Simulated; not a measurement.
# SiMn3, r2SCAN: a self-consistent calculation at fixed positions

Program: an electronic-structure code (development build), plane waves with its own PAW datasets. The cell is a known structure type with other elements put in, at an estimated volume. It was generated, and needn't be a real material.

## Input

Lengths are in Å, energies in eV and positions fractional. Keys for the starting density, mixing and convergence are left out.

```yaml
crystal:
  lattice:
    - [3.720344, 0.0, 0.0]
    - [0.0, 3.720344, 0.0]
    - [0.0, 0.0, 3.720344]
  atoms:
    - { symbol: Si, position: [0.0, 0.0, 0.0] }
    - { symbol: Mn, position: [0.0, 0.5, 0.5] }
    - { symbol: Mn, position: [0.5, 0.0, 0.5] }
    - { symbol: Mn, position: [0.5, 0.5, 0.0] }
kpoints:
  mp_grid: { grid: [5, 5, 5], shift: [0.0, 0.0, 0.0] }
magnetization:
  spin_polarized: false
scf:
  occupations: { method: fermi_dirac }
  lower_state_search: "off"
hamiltonian:
  pseudopotentials: { kind: paw }
  xc: r2scan
basis:
  ecutwfc: 500
```

## Result

- Free energy: -12348.9335 eV per cell, -3087.2334 eV per atom (its zero depends on the PAW datasets)
- Energy extrapolated to zero smearing: -12348.7672 eV per cell
- Valence electrons: 49
- k-points at the start of the run: 10
- Spin: not polarised

Electrons near each atom are the smooth valence density's integral over a sphere (radii in Å: Si 1.40, Mn 1.40). The spheres may overlap, only waves up to 11 Å⁻¹ are summed, and the values aren't ionic charges.

| Atom | Electrons |
|---|---|
| Si 1 | 3.55 |
| Mn 2 | 14.70 |
| Mn 3 | 14.70 |
| Mn 4 | 14.70 |

Long-wave Fourier components of the smooth valence density, as the integral over the cell of the density times exp(-iG·r), in electrons:

| h k l | d, Å | Re | Im |
|---|---|---|---|
| 0 0 1 | 3.720 | -9.98 | 0.00 |
| 0 1 0 | 3.720 | -9.98 | 0.00 |
| 1 0 0 | 3.720 | -9.98 | 0.00 |
| 0 1 1 | 2.631 | -8.83 | 0.00 |
| 0 1 -1 | 2.631 | -8.83 | 0.00 |
| 1 0 1 | 2.631 | -8.83 | 0.00 |
| 1 0 -1 | 2.631 | -8.83 | 0.00 |
| 1 1 0 | 2.631 | -8.83 | 0.00 |
| 1 -1 0 | 2.631 | -8.83 | 0.00 |
| 1 1 1 | 2.148 | 24.0 | 0.00 |
| 1 1 -1 | 2.148 | 24.0 | 0.00 |
| 1 -1 1 | 2.148 | 24.0 | 0.00 |
| 1 -1 -1 | 2.148 | 24.0 | 0.00 |
| 0 0 2 | 1.860 | 20.5 | 0.00 |

This state isn't known to be the ground state. Spin polarisation was switched off, and a magnetic state may lie much lower.
